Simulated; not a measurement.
# La4Pd4K4O12, r2SCAN: a self-consistent calculation at fixed positions

Program: an electronic-structure code (development build), plane waves with its own PAW datasets. The cell is a slab in vacuum. It was generated, and needn't be a real material.

## Input

Lengths are in Å, energies in eV and positions fractional. Keys for the starting density, mixing and convergence are left out.

```yaml
crystal:
  lattice:
    - [7.043756, 0.0, 0.0]
    - [1.553381, -6.528701, 0.0]
    - [0.0, 0.0, 19.229765]
  atoms:
    - { symbol: La, position: [0.924478, 0.250185, 0.041353] }
    - { symbol: La, position: [0.983343, 0.031613, 0.238261] }
    - { symbol: La, position: [0.126068, 0.496933, 0.182105] }
    - { symbol: La, position: [0.182116, 0.279208, 0.377325] }
    - { symbol: Pd, position: [0.258687, 0.883403, 0.114411] }
    - { symbol: Pd, position: [0.300794, 0.666687, 0.310525] }
    - { symbol: Pd, position: [0.80123, 0.860674, 0.112451] }
    - { symbol: Pd, position: [0.858561, 0.644699, 0.306183] }
    - { symbol: K, position: [0.610382, 0.508222, 0.183708] }
    - { symbol: K, position: [0.672927, 0.296112, 0.375762] }
    - { symbol: K, position: [0.445655, 0.235356, 0.044209] }
    - { symbol: K, position: [0.500217, 0.021557, 0.238131] }
    - { symbol: O, position: [0.890846, 0.580551, 0.080784] }
    - { symbol: O, position: [0.934023, 0.359841, 0.273233] }
    - { symbol: O, position: [0.174587, 0.170213, 0.145945] }
    - { symbol: O, position: [0.223893, 0.953221, 0.337312] }
    - { symbol: O, position: [0.80368, 0.973219, 0.009503] }
    - { symbol: O, position: [0.855396, 0.758433, 0.207406] }
    - { symbol: O, position: [0.212404, 0.996262, 0.017274] }
    - { symbol: O, position: [0.255442, 0.777889, 0.208725] }
    - { symbol: O, position: [0.755143, 0.138061, 0.139559] }
    - { symbol: O, position: [0.795651, 0.92428, 0.336828] }
    - { symbol: O, position: [0.31398, 0.606511, 0.085006] }
    - { symbol: O, position: [0.350958, 0.395205, 0.277875] }
kpoints:
  mp_grid: { grid: [3, 3, 1], shift: [0.0, 0.0, 0.0] }
magnetization:
  spin_polarized: false
scf:
  occupations: { method: cold, width: 0.2865 }
  lower_state_search: "off"
hamiltonian:
  pseudopotentials: { kind: paw }
  xc: r2scan
basis:
  ecutwfc: 500
```

## Result

- Free energy: -66001.0060 eV per cell, -2750.0419 eV per atom (its zero depends on the PAW datasets)
- Energy extrapolated to zero smearing: -66001.0456 eV per cell
- Valence electrons: 224
- k-points at the start of the run: 5
- Spin: not polarised

Electrons near each atom are the smooth valence density's integral over a sphere (radii in Å: La 1.40, Pd 1.40, K 1.40, O 0.95). The spheres may overlap, only waves up to 11 Å⁻¹ are summed, and the values aren't ionic charges.

| Atom | Electrons |
|---|---|
| La 1 | 8.32 |
| La 2 | 8.45 |
| La 3 | 8.44 |
| La 4 | 8.23 |
| Pd 5 | 17.87 |
| Pd 6 | 17.74 |
| Pd 7 | 17.85 |
| Pd 8 | 17.68 |
| K 9 | 7.93 |
| K 10 | 7.88 |
| K 11 | 7.90 |
| K 12 | 7.93 |
| O 13 | 5.68 |
| O 14 | 5.75 |
| O 15 | 5.75 |
| O 16 | 5.69 |
| O 17 | 5.53 |
| O 18 | 5.81 |
| O 19 | 5.55 |
| O 20 | 5.80 |
| O 21 | 5.74 |
| O 22 | 5.63 |
| O 23 | 5.62 |
| O 24 | 5.74 |

Long-wave Fourier components of the smooth valence density, as its integral over the cell times exp(-iG·r), in electrons:

| h k l | d, Å | Re | Im |
|---|---|---|---|
| 0 0 1 | 19.230 | 53.5 | -162 |
| 0 0 2 | 9.615 | -46.6 | -33.5 |
| 1 0 0 | 6.853 | 27.0 | -8.48 |
| 0 1 0 | 6.529 | 13.5 | 22.5 |
| 1 0 1 | 6.455 | 0.37 | -17.5 |
| 1 0 -1 | 6.455 | 16.3 | 20.7 |
| 0 0 3 | 6.410 | 24.9 | -17.2 |
| 0 1 1 | 6.182 | 49.6 | 6.10 |
| 0 1 -1 | 6.182 | -0.64 | 6.04 |
| 1 0 2 | 5.580 | -4.31 | 0.12 |
| 1 0 -2 | 5.580 | -6.71 | 10.3 |
| 0 1 2 | 5.401 | 30.3 | -44.9 |
| 0 1 -2 | 5.401 | 7.10 | -2.44 |
| 1 1 0 | 5.391 | 5.79 | 8.67 |

This state isn't known to be the ground state.
